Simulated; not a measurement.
# O2H2, a composed functional: a self-consistent calculation at fixed positions

Program: an electronic-structure code (development build), plane waves with its own PAW datasets. The system is an isolated atom, molecule or cluster in a periodic box.

## Input

Lengths are in Å, energies in eV and positions fractional. Keys for the starting density, mixing and convergence are left out.

```yaml
crystal:
  lattice:
    - [10.162546, 0.0, 0.0]
    - [0.0, 10.523318, 0.0]
    - [0.0, 0.0, 9.250001]
  atoms:
    - { symbol: O, position: [0.559494994, 0.525278784, 0.459045379] }
    - { symbol: O, position: [0.464606182, 0.464738426, 0.540954621] }
    - { symbol: H, position: [0.582174537, 0.596498905, 0.517489915] }
    - { symbol: H, position: [0.417825463, 0.403501095, 0.481157992] }
kpoints:
  mp_grid: { grid: [1, 1, 1], shift: [0.0, 0.0, 0.0] }
magnetization:
  spin_polarized: false
scf:
  occupations: { method: fixed }
  lower_state_search: "off"
hamiltonian:
  pseudopotentials: { kind: paw }
  xc: { exchange: { rpw86: 0.82, rpbe: 0.18 }, correlation: vwn5 }
basis:
  ecutwfc: 420
```

## Result

- Free energy: -1190.3403 eV per cell, -297.5851 eV per atom (its zero depends on the PAW datasets)
- Valence electrons: 14
- k-points at the start of the run: 1
- Spin: not polarised

Electrons near each atom are the smooth valence density's integral over a sphere (radii in Å: O 0.95, H 0.66). The spheres may overlap, only waves up to 11 Å⁻¹ are summed, and the values aren't ionic charges.

| Atom | Electrons |
|---|---|
| O 1 | 5.94 |
| O 2 | 5.93 |
| H 3 | 1.10 |
| H 4 | 1.04 |

Long-wave Fourier components of the smooth valence density, as its integral over the cell times exp(-iG·r), in electrons:

| h k l | d, Å | Re | Im |
|---|---|---|---|
| 0 1 0 | 10.523 | -13.1 | -0.38 |
| 1 0 0 | 10.162 | -12.8 | 0.88 |
| 0 0 1 | 9.250 | -13.0 | 0.00 |
| 1 1 0 | 7.310 | 11.0 | -0.46 |
| 1 -1 0 | 7.310 | 12.9 | -1.25 |
| 0 1 1 | 6.947 | 12.7 | 0.37 |
| 0 1 -1 | 6.947 | 11.7 | 0.33 |
| 1 0 1 | 6.841 | 12.7 | -0.89 |
| 1 0 -1 | 6.841 | 11.0 | -0.75 |
| 1 1 1 | 5.735 | -11.5 | 0.49 |
| 1 1 -1 | 5.735 | -8.92 | 0.36 |
| 1 -1 1 | 5.735 | -12.3 | 1.20 |
| 1 -1 -1 | 5.735 | -11.7 | 1.14 |
| 0 2 0 | 5.262 | 10.8 | 0.64 |

This state isn't known to be the ground state.
